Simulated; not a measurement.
# CaO, r2SCAN: a self-consistent calculation at fixed positions

Program: an electronic-structure code (development build), plane waves with its own PAW datasets. The cell is a slab in vacuum. It was generated, and needn't be a real material.

## Input

Lengths are in Å, energies in eV and positions fractional. Keys for the starting density, mixing and convergence are left out.

```yaml
crystal:
  lattice:
    - [4.907336, 0.0, 0.0]
    - [-0.033157, -3.503432, 0.0]
    - [0.0, 0.0, 17.23918101]
  atoms:
    - { symbol: Ca, position: [0.235818, 0.211643, 0.49306287] }
    - { symbol: O, position: [0.740048, 0.253279, 0.50693713] }
kpoints:
  mp_grid: { grid: [4, 5, 1], shift: [0.0, 0.5, 0.0] }
magnetization:
  spin_polarized: false
scf:
  occupations: { method: fermi_dirac }
  lower_state_search: "off"
hamiltonian:
  pseudopotentials: { kind: paw }
  xc: r2scan
efield:
  axis: 3
  dipole_correction: true
  amplitude: -0.122
basis:
  ecutwfc: 500
```

## Result

- Free energy: -2388.8650 eV per cell, -1194.4325 eV per atom (its zero depends on the PAW datasets)
- Energy extrapolated to zero smearing: -2388.8536 eV per cell
- Valence electrons: 16
- k-points at the start of the run: 11
- Spin: not polarised

Electrons near each atom are the smooth valence density's integral over a sphere (radii in Å: Ca 1.40, O 0.95). The spheres may overlap, only waves up to 11 Å⁻¹ are summed, and the values aren't ionic charges.

| Atom | Electrons |
|---|---|
| Ca 1 | 8.29 |
| O 2 | 5.43 |

Long-wave Fourier components of the smooth valence density, as its integral over the cell times exp(-iG·r), in electrons:

| h k l | d, Å | Re | Im |
|---|---|---|---|
| 0 0 1 | 17.239 | -15.7 | -0.11 |
| 0 0 2 | 8.620 | 14.9 | 0.21 |
| 0 0 3 | 5.746 | -13.8 | -0.27 |
| 1 0 0 | 4.907 | 0.28 | -1.27 |
| 1 0 1 | 4.720 | -0.82 | 1.23 |
| 1 0 -1 | 4.720 | 0.28 | 1.31 |
| 0 0 4 | 4.310 | 12.5 | 0.32 |
| 1 0 2 | 4.264 | 1.33 | -1.19 |
| 1 0 -2 | 4.264 | -0.80 | -1.35 |
| 1 0 3 | 3.732 | -1.75 | 1.14 |
| 1 0 -3 | 3.732 | 1.25 | 1.38 |
| 0 1 0 | 3.503 | 1.37 | -11.1 |
| 0 0 5 | 3.448 | -11.0 | -0.34 |
| 0 1 1 | 3.433 | -1.40 | 10.9 |

This state isn't known to be the ground state.
